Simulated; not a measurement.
# VF3, PBE: a self-consistent calculation at fixed positions

Program: an electronic-structure code (development build), plane waves with its own PAW datasets. The cell is a known structure type with other elements put in, at an estimated volume. It was generated, and needn't be a real material.

## Input

Lengths are in Å, energies in eV and positions fractional. Keys for the starting density, mixing and convergence are left out.

```yaml
crystal:
  lattice:
    - [3.97493401, 0.0, 0.0]
    - [0.0, 3.97493401, 0.0]
    - [0.0, 0.0, 3.97493401]
  atoms:
    - { symbol: V, position: [0.0, 0.0, 0.0], spin: 2.0 }
    - { symbol: F, position: [0.5, 0.0, 0.0] }
    - { symbol: F, position: [0.0, 0.5, 0.0] }
    - { symbol: F, position: [0.0, 0.0, 0.5] }
kpoints:
  mp_grid: { grid: [5, 5, 5], shift: [0.5, 0.5, 0.5] }
magnetization:
  spin_polarized: true
scf:
  occupations: { method: fermi_dirac }
hamiltonian:
  pseudopotentials: { kind: paw }
  xc: pbe
basis:
  ecutwfc: 420
```

## Result

- Free energy: -5340.6395 eV per cell, -1335.1599 eV per atom (its zero depends on the PAW datasets)
- Energy extrapolated to zero smearing: -5340.5905 eV per cell
- Valence electrons: 34
- k-points at the start of the run: 10
- Spin: collinear
- Total spin moment of the cell: about 2.0 μB

Electrons near each atom are the smooth valence density's integral over a sphere (radii in Å: V 1.40, F 0.96). The spheres may overlap, only waves up to 11 Å⁻¹ are summed, and the values aren't ionic charges. The spin moments are the program's own, from other spheres that don't overlap.

| Atom | Electrons | Spin moment, μB |
|---|---|---|
| V 1 | 12.46 | 1.56 |
| F 2 | 6.71 | 0.01 |
| F 3 | 6.71 | 0.01 |
| F 4 | 6.71 | 0.01 |

Long-wave Fourier components of the smooth valence density, as the integral over the cell of the density times exp(-iG·r), in electrons:

| h k l | d, Å | Re | Im |
|---|---|---|---|
| 0 0 1 | 3.975 | 15.6 | 0.00 |
| 0 1 0 | 3.975 | 15.6 | 0.00 |
| 1 0 0 | 3.975 | 15.6 | 0.00 |
| 0 1 1 | 2.811 | 2.52 | 0.00 |
| 0 1 -1 | 2.811 | 2.52 | 0.00 |
| 1 0 1 | 2.811 | 2.52 | 0.00 |
| 1 0 -1 | 2.811 | 2.52 | 0.00 |
| 1 1 0 | 2.811 | 2.52 | 0.00 |
| 1 -1 0 | 2.811 | 2.52 | 0.00 |
| 1 1 1 | 2.295 | -7.01 | 0.00 |
| 1 1 -1 | 2.295 | -7.01 | 0.00 |
| 1 -1 1 | 2.295 | -7.01 | 0.00 |
| 1 -1 -1 | 2.295 | -7.01 | 0.00 |
| 0 0 2 | 1.988 | 17.6 | 0.00 |

This state isn't known to be the ground state.
